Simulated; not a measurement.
# Ge2O8Te4, r2SCAN: a self-consistent calculation at fixed positions

Program: an electronic-structure code (development build), plane waves with its own PAW datasets. The cell is a known structure type with other elements put in, at an estimated volume. It was generated, and needn't be a real material.

## Input

Lengths are in Å, energies in eV and positions fractional. Keys for the starting density, mixing and convergence are left out.

```yaml
crystal:
  lattice:
    - [0.0, 4.878528, 4.878528]
    - [4.878528, 0.0, 4.878528]
    - [4.878528, 4.878528, 0.0]
  atoms:
    - { symbol: Ge, position: [0.0, 0.0, 0.0] }
    - { symbol: Ge, position: [0.25, 0.25, 0.25] }
    - { symbol: O, position: [0.375, 0.375, 0.375] }
    - { symbol: O, position: [0.375, 0.875, 0.875] }
    - { symbol: O, position: [0.375, 0.375, 0.875] }
    - { symbol: O, position: [0.875, 0.375, 0.875] }
    - { symbol: O, position: [0.875, 0.375, 0.375] }
    - { symbol: O, position: [0.875, 0.875, 0.875] }
    - { symbol: O, position: [0.375, 0.875, 0.375] }
    - { symbol: O, position: [0.875, 0.875, 0.375] }
    - { symbol: Te, position: [0.625, 0.625, 0.625] }
    - { symbol: Te, position: [0.125, 0.625, 0.625] }
    - { symbol: Te, position: [0.625, 0.625, 0.125] }
    - { symbol: Te, position: [0.625, 0.125, 0.625] }
kpoints:
  mp_grid: { grid: [3, 3, 3], shift: [0.0, 0.0, 0.0] }
magnetization:
  spin_polarized: false
scf:
  occupations: { method: fermi_dirac, width: 0.0619 }
  lower_state_search: "off"
hamiltonian:
  pseudopotentials: { kind: paw }
  xc: r2scan
basis:
  ecutwfc: 500
```

## Result

- Free energy: -41116.1911 eV per cell, -2936.8708 eV per atom (its zero depends on the PAW datasets)
- Energy extrapolated to zero smearing: -41116.1386 eV per cell
- Valence electrons: 140
- k-points at the start of the run: 4
- Spin: not polarised

Electrons near each atom are the smooth valence density's integral over a sphere (radii in Å: Ge 1.40, O 0.95, Te 1.40). The spheres may overlap, only waves up to 11 Å⁻¹ are summed, and the values aren't ionic charges.

| Atom | Electrons |
|---|---|
| Ge 1 | 12.70 |
| Ge 2 | 12.70 |
| O 3 | 5.53 |
| O 4 | 5.53 |
| O 5 | 5.53 |
| O 6 | 5.53 |
| O 7 | 5.53 |
| O 8 | 5.53 |
| O 9 | 5.53 |
| O 10 | 5.53 |
| Te 11 | 13.71 |
| Te 12 | 13.71 |
| Te 13 | 13.71 |
| Te 14 | 13.71 |

Long-wave Fourier components of the smooth valence density, as its integral over the cell times exp(-iG·r), in electrons:

| h k l | d, Å | Re | Im |
|---|---|---|---|
| 0 0 1 | 5.633 | -6.53 | 6.53 |
| 0 1 0 | 5.633 | -6.53 | 6.53 |
| 1 0 0 | 5.633 | -6.53 | 6.53 |
| 1 1 1 | 5.633 | -6.53 | -6.53 |
| 0 1 -1 | 3.450 | 20.4 | 0.00 |
| 1 0 -1 | 3.450 | 20.4 | 0.00 |
| 1 1 2 | 3.450 | 20.4 | 0.00 |
| 1 -1 0 | 3.450 | 20.4 | 0.00 |
| 1 2 1 | 3.450 | 20.4 | 0.00 |
| 2 1 1 | 3.450 | 20.4 | 0.00 |
| 0 1 2 | 2.942 | 22.3 | 22.3 |
| 0 2 1 | 2.942 | 22.3 | 22.3 |
| 1 0 2 | 2.942 | 22.3 | 22.3 |
| 1 1 -1 | 2.942 | 22.3 | -22.3 |

This state isn't known to be the ground state.
